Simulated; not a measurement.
# Ag2K2F8, a composed functional: a self-consistent calculation at fixed positions

Program: an electronic-structure code (development build), plane waves with its own PAW datasets. The cell is a known structure type with other elements put in, at an estimated volume, with no exact symmetry. It was generated, and needn't be a real material.

## Input

Lengths are in Å, energies in eV and positions fractional. Keys for the starting density, mixing and convergence are left out.

```yaml
crystal:
  lattice:
    - [0.03341197, 5.64909338, -0.06164908]
    - [5.88927602, 0.03341197, 0.11160088]
    - [2.85108866, 2.90215835, -5.83696952]
  atoms:
    - { symbol: Ag, position: [0.488868, 0.993328, 0.012095] }
    - { symbol: Ag, position: [0.987063, 0.497899, 0.988904] }
    - { symbol: K, position: [0.251206, 0.240543, 0.499271] }
    - { symbol: K, position: [0.751602, 0.770269, 0.493826] }
    - { symbol: F, position: [0.763937, 0.275486, 0.771698] }
    - { symbol: F, position: [0.253299, 0.453517, 0.774745] }
    - { symbol: F, position: [0.457038, 0.952082, 0.780844] }
    - { symbol: F, position: [0.945029, 0.800361, 0.781819] }
    - { symbol: F, position: [0.707687, 0.561338, 0.242009] }
    - { symbol: F, position: [0.229284, 0.744102, 0.230922] }
    - { symbol: F, position: [0.064955, 0.248327, 0.228664] }
    - { symbol: F, position: [0.552551, 0.02714, 0.219064] }
kpoints:
  mp_grid: { grid: [4, 4, 3], shift: [0.0, 0.5, 0.5] }
magnetization:
  spin_polarized: false
scf:
  occupations: { method: fermi_dirac, width: 0.1374 }
  lower_state_search: "off"
hamiltonian:
  pseudopotentials: { kind: paw }
  xc: { exchange: { slater: 0.69, pbe: 0.31 }, correlation: pbesol }
basis:
  ecutwfc: 420
```

## Result

- Free energy: -24283.0927 eV per cell, -2023.5911 eV per atom (its zero depends on the PAW datasets)
- Energy extrapolated to zero smearing: -24283.0881 eV per cell
- Valence electrons: 112
- k-points at the start of the run: 24
- Spin: not polarised

Electrons near each atom are the smooth valence density's integral over a sphere (radii in Å: Ag 1.40, K 1.40, F 0.96). The spheres may overlap, only waves up to 11 Å⁻¹ are summed, and the values aren't ionic charges.

| Atom | Electrons |
|---|---|
| Ag 1 | 19.56 |
| Ag 2 | 18.84 |
| K 3 | 7.85 |
| K 4 | 7.84 |
| F 5 | 6.65 |
| F 6 | 6.75 |
| F 7 | 6.71 |
| F 8 | 6.65 |
| F 9 | 6.62 |
| F 10 | 6.75 |
| F 11 | 6.62 |
| F 12 | 6.79 |

Long-wave Fourier components of the smooth valence density, as its integral over the cell times exp(-iG·r), in electrons:

| h k l | d, Å | Re | Im |
|---|---|---|---|
| 0 0 1 | 5.858 | 26.1 | -0.59 |
| 0 1 0 | 5.341 | 2.51 | 1.55 |
| 0 1 1 | 5.181 | 2.03 | -0.72 |
| 1 0 1 | 5.131 | -1.38 | 3.32 |
| 1 0 0 | 5.045 | -0.75 | 0.04 |
| 1 1 1 | 4.100 | -32.7 | -0.85 |
| 1 -1 0 | 4.051 | -29.3 | 0.75 |
| 1 -1 1 | 3.398 | -39.7 | -1.93 |
| 1 1 0 | 3.376 | -40.9 | -2.85 |
| 1 1 2 | 3.342 | -37.5 | -1.13 |
| 0 1 -1 | 3.312 | -1.48 | 1.84 |
| 1 -1 -1 | 3.269 | -39.4 | -0.17 |
| 1 0 2 | 3.245 | -0.79 | 4.70 |
| 0 1 2 | 3.199 | -0.72 | -4.96 |

This state isn't known to be the ground state.
